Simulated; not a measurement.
# KAlS2O8, a composed functional: a self-consistent calculation at fixed positions

Program: an electronic-structure code (development build), plane waves with its own PAW datasets. The cell is strained, with displaced atoms. It was generated, and needn't be a real material.

## Input

Lengths are in Å, energies in eV and positions fractional. Keys for the starting density, mixing and convergence are left out.

```yaml
crystal:
  lattice:
    - [4.919433, -0.009559, -0.081062]
    - [-2.467995, 4.109405, 0.091527]
    - [-0.137113, 0.099601, 7.689368]
  atoms:
    - { symbol: K, position: [0.999233, 0.004853, 0.994148] }
    - { symbol: Al, position: [0.000932, 0.011475, 0.49736] }
    - { symbol: S, position: [0.318293, 0.659723, 0.223625] }
    - { symbol: S, position: [0.653571, 0.325384, 0.765026] }
    - { symbol: O, position: [0.339729, 0.670338, 0.027883] }
    - { symbol: O, position: [0.670682, 0.331393, 0.984072] }
    - { symbol: O, position: [0.346002, 0.355697, 0.31243] }
    - { symbol: O, position: [0.628762, 0.972951, 0.306137] }
    - { symbol: O, position: [0.008364, 0.65399, 0.30975] }
    - { symbol: O, position: [0.342454, 0.328817, 0.685335] }
    - { symbol: O, position: [0.963606, 0.625416, 0.680008] }
    - { symbol: O, position: [0.689275, 0.013967, 0.689205] }
kpoints:
  mp_grid: { grid: [4, 5, 3], shift: [0.0, 0.5, 0.5] }
magnetization:
  spin_polarized: false
scf:
  occupations: { method: fermi_dirac, width: 0.0812 }
  lower_state_search: "off"
hamiltonian:
  pseudopotentials: { kind: paw }
  xc: { exchange: slater, correlation: pbe }
basis:
  ecutwfc: 420
```

## Result

- Free energy: -8056.8765 eV per cell, -671.4064 eV per atom (its zero depends on the PAW datasets)
- Energy extrapolated to zero smearing: -8056.8765 eV per cell
- Valence electrons: 72
- k-points at the start of the run: 31
- Spin: not polarised

Electrons near each atom are the smooth valence density's integral over a sphere (radii in Å: K 1.40, Al 1.40, S 1.32, O 0.95). The spheres may overlap, only waves up to 11 Å⁻¹ are summed, and the values aren't ionic charges.

| Atom | Electrons |
|---|---|
| K 1 | 7.89 |
| Al 2 | 1.74 |
| S 3 | 7.95 |
| S 4 | 7.30 |
| O 5 | 5.75 |
| O 6 | 5.52 |
| O 7 | 5.63 |
| O 8 | 5.66 |
| O 9 | 5.59 |
| O 10 | 5.63 |
| O 11 | 5.68 |
| O 12 | 5.57 |

Long-wave Fourier components of the smooth valence density, as the integral over the cell of the density times exp(-iG·r), in electrons:

| h k l | d, Å | Re | Im |
|---|---|---|---|
| 0 0 1 | 7.684 | 5.45 | -0.41 |
| 1 -1 0 | 4.224 | -2.20 | 0.62 |
| 1 0 0 | 4.212 | -2.34 | 0.77 |
| 0 1 0 | 4.104 | -3.01 | -0.65 |
| 0 0 2 | 3.842 | -10.9 | -1.39 |
| 1 -1 -1 | 3.770 | -6.84 | -0.87 |
| 1 0 -1 | 3.719 | 8.60 | -1.48 |
| 1 0 1 | 3.668 | -8.17 | 1.22 |
| 0 1 1 | 3.658 | 9.65 | 0.81 |
| 1 -1 1 | 3.637 | 6.82 | 2.07 |
| 0 1 -1 | 3.582 | -7.00 | -0.58 |
| 1 -1 -2 | 2.904 | 1.17 | -0.75 |
| 1 0 -2 | 2.862 | 5.05 | -0.03 |
| 0 1 2 | 2.841 | 5.33 | 0.91 |

This state isn't known to be the ground state.
